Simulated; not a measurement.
# Re2IO4Nb, PBEsol with spin-orbit coupling: a self-consistent calculation at fixed positions

Program: an electronic-structure code (development build), plane waves with its own PAW datasets. The cell is a known structure type with other elements put in, at an estimated volume. It was generated, and needn't be a real material.

## Input

Lengths are in Å, energies in eV and positions fractional. Keys for the starting density, mixing and convergence are left out.

```yaml
crystal:
  lattice:
    - [3.531217, 0.0, 0.0]
    - [0.0, 3.531217, 0.0]
    - [0.0, 0.0, 8.70561]
  atoms:
    - { symbol: Re, position: [0.5, 0.5, 0.7428], spin: 2, spin_axis: [0.0, 0.0, 1.0] }
    - { symbol: Re, position: [0.5, 0.5, 0.2572], spin: 2, spin_axis: [0.0, 0.0, 1.0] }
    - { symbol: I, position: [0.0, 0.0, 0.5] }
    - { symbol: O, position: [0.5, 0.0, 0.86] }
    - { symbol: O, position: [0.0, 0.5, 0.86] }
    - { symbol: O, position: [0.5, 0.0, 0.14] }
    - { symbol: O, position: [0.0, 0.5, 0.14] }
    - { symbol: Nb, position: [0.0, 0.0, 0.0], spin: 1, spin_axis: [0.0, 0.0, 1.0] }
kpoints:
  mp_grid: { grid: [5, 5, 2], shift: [0.5, 0.5, 0.0] }
magnetization:
  noncollinear: true
  spin_orbit: true
scf:
  occupations: { method: fermi_dirac }
hamiltonian:
  pseudopotentials: { kind: paw_fr }
  xc: pbesol
basis:
  ecutwfc: 420
```

## Result

- Free energy: -35697.2250 eV per cell, -4462.1531 eV per atom (its zero depends on the PAW datasets)
- Energy extrapolated to zero smearing: -35697.1385 eV per cell
- Valence electrons: 84
- k-points at the start of the run: 12
- Spin: spinor wavefunctions
- Total spin moment of the cell: about (0.0, 0.0, 1.1) μB

Electrons near each atom are the smooth valence density's integral over a sphere (radii in Å: Re 1.40, I 1.40, O 0.95, Nb 1.40). The spheres may overlap, only waves up to 11 Å⁻¹ are summed, and the values aren't ionic charges. The spin moments are the program's own, under a smooth weight round each atom that overlaps its neighbours', so an atom can show some of a neighbour's spin and they needn't add up to the total.

| Atom | Electrons | Spin moment (x, y, z), μB |
|---|---|---|
| Re 1 | 13.77 | 0.00, 0.00, 0.03 |
| Re 2 | 13.77 | 0.00, 0.00, 0.03 |
| I 3 | 14.98 | 0.00, 0.00, 0.01 |
| O 4 | 5.80 | 0.00, 0.00, 0.08 |
| O 5 | 5.80 | 0.00, 0.00, 0.08 |
| O 6 | 5.80 | 0.00, 0.00, 0.08 |
| O 7 | 5.80 | 0.00, 0.00, 0.08 |
| Nb 8 | 11.69 | 0.00, 0.00, 0.72 |

Long-wave Fourier components of the smooth valence density, as its integral over the cell times exp(-iG·r), in electrons:

| h k l | d, Å | Re | Im |
|---|---|---|---|
| 0 0 1 | 8.706 | 9.50 | 0.00 |
| 0 0 2 | 4.353 | -3.56 | 0.00 |
| 0 1 0 | 3.531 | 0.21 | 0.00 |
| 1 0 0 | 3.531 | 0.21 | 0.00 |
| 0 1 1 | 3.272 | -2.60 | 0.00 |
| 0 1 -1 | 3.272 | -2.60 | 0.00 |
| 1 0 1 | 3.272 | -2.60 | 0.00 |
| 1 0 -1 | 3.272 | -2.60 | 0.00 |
| 0 0 3 | 2.902 | -16.4 | 0.00 |
| 0 1 2 | 2.742 | 30.0 | 0.00 |
| 0 1 -2 | 2.742 | 30.0 | 0.00 |
| 1 0 2 | 2.742 | 30.0 | 0.00 |
| 1 0 -2 | 2.742 | 30.0 | 0.00 |
| 1 1 0 | 2.497 | 11.8 | 0.00 |

This state isn't known to be the ground state.
